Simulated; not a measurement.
# Ce2As4Au2, r2SCAN: a self-consistent calculation at fixed positions

Program: an electronic-structure code (development build), plane waves with its own PAW datasets. The cell is a known structure type with other elements put in, then strained and with its atoms displaced. It was generated, and needn't be a real material.

## Input

Lengths are in Å, energies in eV and positions fractional. Keys for the starting density, mixing and convergence are left out.

```yaml
crystal:
  lattice:
    - [4.231353, -0.031881, 0.033608]
    - [-0.031881, 4.079699, 0.090043]
    - [0.085412, 0.228837, 10.279219]
  atoms:
    - { symbol: Ce, position: [0.169995, 0.243934, 0.195942] }
    - { symbol: Ce, position: [0.729966, 0.755562, 0.76906] }
    - { symbol: As, position: [0.727345, 0.232169, 0.039253] }
    - { symbol: As, position: [0.329842, 0.785452, 0.000147] }
    - { symbol: As, position: [0.770448, 0.672275, 0.304461] }
    - { symbol: As, position: [0.265005, 0.20724, 0.639683] }
    - { symbol: Au, position: [0.703255, 0.163908, 0.525279] }
    - { symbol: Au, position: [0.345341, 0.707875, 0.481484] }
kpoints:
  mp_grid: { grid: [4, 5, 2], shift: [0.5, 0.5, 0.5] }
magnetization:
  spin_polarized: false
scf:
  occupations: { method: fermi_dirac, width: 0.0573 }
  lower_state_search: standard
hamiltonian:
  pseudopotentials: { kind: paw }
  xc: r2scan
basis:
  ecutwfc: 500
```

## Result

- Free energy: -58967.5058 eV per cell, -7370.9382 eV per atom (its zero depends on the PAW datasets)
- Energy extrapolated to zero smearing: -58967.4533 eV per cell
- Valence electrons: 122
- k-points at the start of the run: 20
- Spin: not polarised

Electrons near each atom are the smooth valence density's integral over a sphere (radii in Å: Ce 1.40, As 1.40, Au 1.40). The spheres may overlap, only waves up to 11 Å⁻¹ are summed, and the values aren't ionic charges.

| Atom | Electrons |
|---|---|
| Ce 1 | 9.53 |
| Ce 2 | 9.27 |
| As 3 | 14.28 |
| As 4 | 14.14 |
| As 5 | 14.16 |
| As 6 | 14.60 |
| Au 7 | 18.29 |
| Au 8 | 18.10 |

Long-wave Fourier components of the smooth valence density, as its integral over the cell times exp(-iG·r), in electrons:

| h k l | d, Å | Re | Im |
|---|---|---|---|
| 0 0 1 | 10.271 | -16.7 | -4.78 |
| 0 0 2 | 5.135 | 27.9 | -15.3 |
| 1 0 0 | 4.231 | -17.1 | 4.02 |
| 0 1 0 | 4.076 | 5.73 | 0.38 |
| 1 0 1 | 3.935 | 13.4 | -3.95 |
| 1 0 -1 | 3.889 | -1.57 | 6.99 |
| 0 1 1 | 3.848 | 6.80 | 9.62 |
| 0 1 -1 | 3.732 | -6.33 | -7.87 |
| 0 0 3 | 3.424 | 7.35 | 2.92 |
| 1 0 2 | 3.292 | -29.1 | -6.17 |
| 0 1 2 | 3.264 | -22.4 | -13.1 |
| 1 0 -2 | 3.239 | -8.97 | -6.66 |
| 0 1 -2 | 3.126 | 39.7 | 5.58 |
| 1 -1 0 | 2.959 | -12.6 | 7.54 |

This state isn't known to be the ground state.
